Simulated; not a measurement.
# CeO3Ti, r2SCAN: a self-consistent calculation at fixed positions

Program: an electronic-structure code (development build), plane waves with its own PAW datasets. The cell is a known structure type with other elements put in, at an estimated volume. It was generated, and needn't be a real material.

## Input

Lengths are in Å, energies in eV and positions fractional. Keys for the starting density, mixing and convergence are left out.

```yaml
crystal:
  lattice:
    - [3.89678155, 0.0, 0.0]
    - [0.0, 3.89678155, 0.0]
    - [0.0, 0.0, 3.89678155]
  atoms:
    - { symbol: Ce, position: [0.0, 0.0, 0.0] }
    - { symbol: O, position: [0.5, 0.5, 0.0] }
    - { symbol: O, position: [0.0, 0.5, 0.5] }
    - { symbol: O, position: [0.5, 0.0, 0.5] }
    - { symbol: Ti, position: [0.5, 0.5, 0.5] }
kpoints:
  mp_grid: { grid: [5, 5, 5], shift: [0.0, 0.0, 0.0] }
magnetization:
  spin_polarized: false
scf:
  occupations: { method: fermi_dirac }
  lower_state_search: standard
hamiltonian:
  pseudopotentials: { kind: paw }
  xc: r2scan
basis:
  ecutwfc: 500
```

## Result

- Free energy: -10808.8055 eV per cell, -2161.7611 eV per atom (its zero depends on the PAW datasets)
- Energy extrapolated to zero smearing: -10808.6613 eV per cell
- Valence electrons: 42
- k-points at the start of the run: 10
- Spin: not polarised

Electrons near each atom are the smooth valence density's integral over a sphere (radii in Å: Ce 1.40, O 0.95, Ti 1.40). The spheres may overlap, only waves up to 11 Å⁻¹ are summed, and the values aren't ionic charges.

| Atom | Electrons |
|---|---|
| Ce 1 | 9.24 |
| O 2 | 5.79 |
| O 3 | 5.79 |
| O 4 | 5.79 |
| Ti 5 | 12.25 |

Long-wave Fourier components of the smooth valence density, as the integral over the cell of the density times exp(-iG·r), in electrons:

| h k l | d, Å | Re | Im |
|---|---|---|---|
| 0 0 1 | 3.897 | -7.23 | 0.00 |
| 0 1 0 | 3.897 | -7.23 | 0.00 |
| 1 0 0 | 3.897 | -7.23 | 0.00 |
| 0 1 1 | 2.755 | 6.45 | 0.00 |
| 0 1 -1 | 2.755 | 6.45 | 0.00 |
| 1 0 1 | 2.755 | 6.45 | 0.00 |
| 1 0 -1 | 2.755 | 6.45 | 0.00 |
| 1 1 0 | 2.755 | 6.45 | 0.00 |
| 1 -1 0 | 2.755 | 6.45 | 0.00 |
| 1 1 1 | 2.250 | 7.57 | 0.00 |
| 1 1 -1 | 2.250 | 7.57 | 0.00 |
| 1 -1 1 | 2.250 | 7.57 | 0.00 |
| 1 -1 -1 | 2.250 | 7.57 | 0.00 |
| 0 0 2 | 1.948 | 14.8 | 0.00 |

This state isn't known to be the ground state. Spin polarisation was switched off, and a magnetic state may lie much lower.
